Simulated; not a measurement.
# SeZn, r2SCANh: a self-consistent calculation at fixed positions

Program: an electronic-structure code (development build), plane waves with its own PAW datasets. The cell matches entry 1539324 of the Crystallography Open Database, at 0.973 times its volume per atom.

## Input

Lengths are in Å, energies in eV and positions fractional. Keys for the starting density, mixing and convergence are left out.

```yaml
crystal:
  lattice:
    - [0.0, 2.799654, 2.799654]
    - [2.799654, 0.0, 2.799654]
    - [2.799654, 2.799654, 0.0]
  atoms:
    - { symbol: Se, position: [0.0, 0.0, 0.0] }
    - { symbol: Zn, position: [0.25, 0.25, 0.25] }
kpoints:
  mp_grid: { grid: [3, 3, 3], shift: [0, 0, 0] }
magnetization:
  spin_polarized: false
scf:
  occupations: { method: cold, width: 0.0126 }
hamiltonian:
  pseudopotentials: { kind: paw }
  xc: r2scanh
basis:
  ecutwfc: 500
```

## Result

The hybrid ran on the mesh above. Its free energy and density were then corrected to a 6×6×6 mesh, by adding the change that an r2SCAN run showed between the two meshes.

- Free energy: -8804.6725 eV per cell, -4402.3363 eV per atom (its zero depends on the PAW datasets)
- Valence electrons: 28
- k-points at the start of the run: 4
- Spin: not polarised

Electrons near each atom are the smooth valence density's integral over a sphere (radii in Å: Se 1.40, Zn 1.40). The spheres may overlap, only waves up to 11 Å⁻¹ are summed, and the values aren't ionic charges.

| Atom | Electrons |
|---|---|
| Se 1 | 15.24 |
| Zn 2 | 11.37 |

Long-wave Fourier components of the smooth valence density, as its integral over the cell times exp(-iG·r), in electrons:

| h k l | d, Å | Re | Im |
|---|---|---|---|
| 0 0 1 | 3.233 | 11.5 | -8.74 |
| 0 1 0 | 3.233 | 11.5 | -8.74 |
| 1 0 0 | 3.233 | 11.5 | -8.74 |
| 1 1 1 | 3.233 | 11.5 | 8.74 |
| 0 1 1 | 2.800 | 2.30 | 0.00 |
| 1 0 1 | 2.800 | 2.30 | 0.00 |
| 1 1 0 | 2.800 | 2.30 | 0.00 |
| 0 1 -1 | 1.980 | 14.1 | 0.00 |
| 1 0 -1 | 1.980 | 14.1 | 0.00 |
| 1 1 2 | 1.980 | 14.1 | 0.00 |
| 1 2 1 | 1.980 | 14.1 | 0.00 |
| 1 -1 0 | 1.980 | 14.1 | 0.00 |
| 2 1 1 | 1.980 | 14.1 | 0.00 |
| 1 1 -1 | 1.688 | 6.43 | -5.51 |

This state isn't known to be the ground state.
